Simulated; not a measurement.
# Ga4Se4, r2SCAN: a self-consistent calculation at fixed positions

Program: an electronic-structure code (development build), plane waves with its own PAW datasets. The cell matches entry 1530863 of the Crystallography Open Database, at 1.001 times its volume per atom.

## Input

Lengths are in Å, energies in eV and positions fractional. Keys for the starting density, mixing and convergence are left out.

```yaml
crystal:
  lattice:
    - [3.75112805, 0.0, 0.0]
    - [-1.87556403, 3.24857693, 0.0]
    - [0.0, 0.0, 15.92478897]
  atoms:
    - { symbol: Ga, position: [0.3333, 0.6667, 0.9] }
    - { symbol: Ga, position: [0.6666, 0.3333, 0.4] }
    - { symbol: Ga, position: [0.3333, 0.6667, 0.6] }
    - { symbol: Ga, position: [0.6667, 0.3334, 0.1] }
    - { symbol: Se, position: [0.3333, 0.6667, 0.177] }
    - { symbol: Se, position: [0.6666, 0.3333, 0.677] }
    - { symbol: Se, position: [0.3333, 0.6667, 0.323] }
    - { symbol: Se, position: [0.6667, 0.3334, 0.823] }
kpoints:
  mp_grid: { grid: [6, 6, 2], shift: [0.0, 0.0, 0.5] }
magnetization:
  spin_polarized: false
scf:
  occupations: { method: cold, width: 0.0132 }
  lower_state_search: "off"
hamiltonian:
  pseudopotentials: { kind: paw }
  xc: r2scan
basis:
  ecutwfc: 500
```

## Result

- Free energy: -37073.5220 eV per cell, -4634.1902 eV per atom (its zero depends on the PAW datasets)
- Energy extrapolated to zero smearing: -37073.5220 eV per cell
- Valence electrons: 116
- k-points at the start of the run: 21
- Spin: not polarised

Electrons near each atom are the smooth valence density's integral over a sphere (radii in Å: Ga 1.40, Se 1.40). The spheres may overlap, only waves up to 11 Å⁻¹ are summed, and the values aren't ionic charges.

| Atom | Electrons |
|---|---|
| Ga 1 | 12.00 |
| Ga 2 | 12.00 |
| Ga 3 | 12.00 |
| Ga 4 | 12.00 |
| Se 5 | 15.27 |
| Se 6 | 15.27 |
| Se 7 | 15.27 |
| Se 8 | 15.27 |

Long-wave Fourier components of the smooth valence density, as its integral over the cell times exp(-iG·r), in electrons:

| h k l | d, Å | Re | Im |
|---|---|---|---|
| 0 0 2 | 7.962 | -21.3 | 0.00 |
| 0 0 4 | 3.981 | -46.4 | 0.00 |
| 1 0 0 | 3.249 | -41.8 | -0.01 |
| 0 1 0 | 3.249 | -41.8 | 0.01 |
| 1 -1 0 | 3.249 | -41.8 | -0.01 |
| 1 0 1 | 3.183 | -16.0 | 0.00 |
| 1 0 -1 | 3.183 | 16.0 | 0.01 |
| 0 1 1 | 3.183 | 16.0 | 0.00 |
| 0 1 -1 | 3.183 | -16.0 | 0.01 |
| 1 -1 1 | 3.183 | 16.0 | 0.01 |
| 1 -1 -1 | 3.183 | -16.0 | -0.01 |
| 0 1 2 | 3.008 | 7.52 | 0.00 |
| 0 1 -2 | 3.008 | 7.52 | 0.00 |
| 1 0 2 | 3.008 | 7.52 | 0.00 |

This state isn't known to be the ground state.
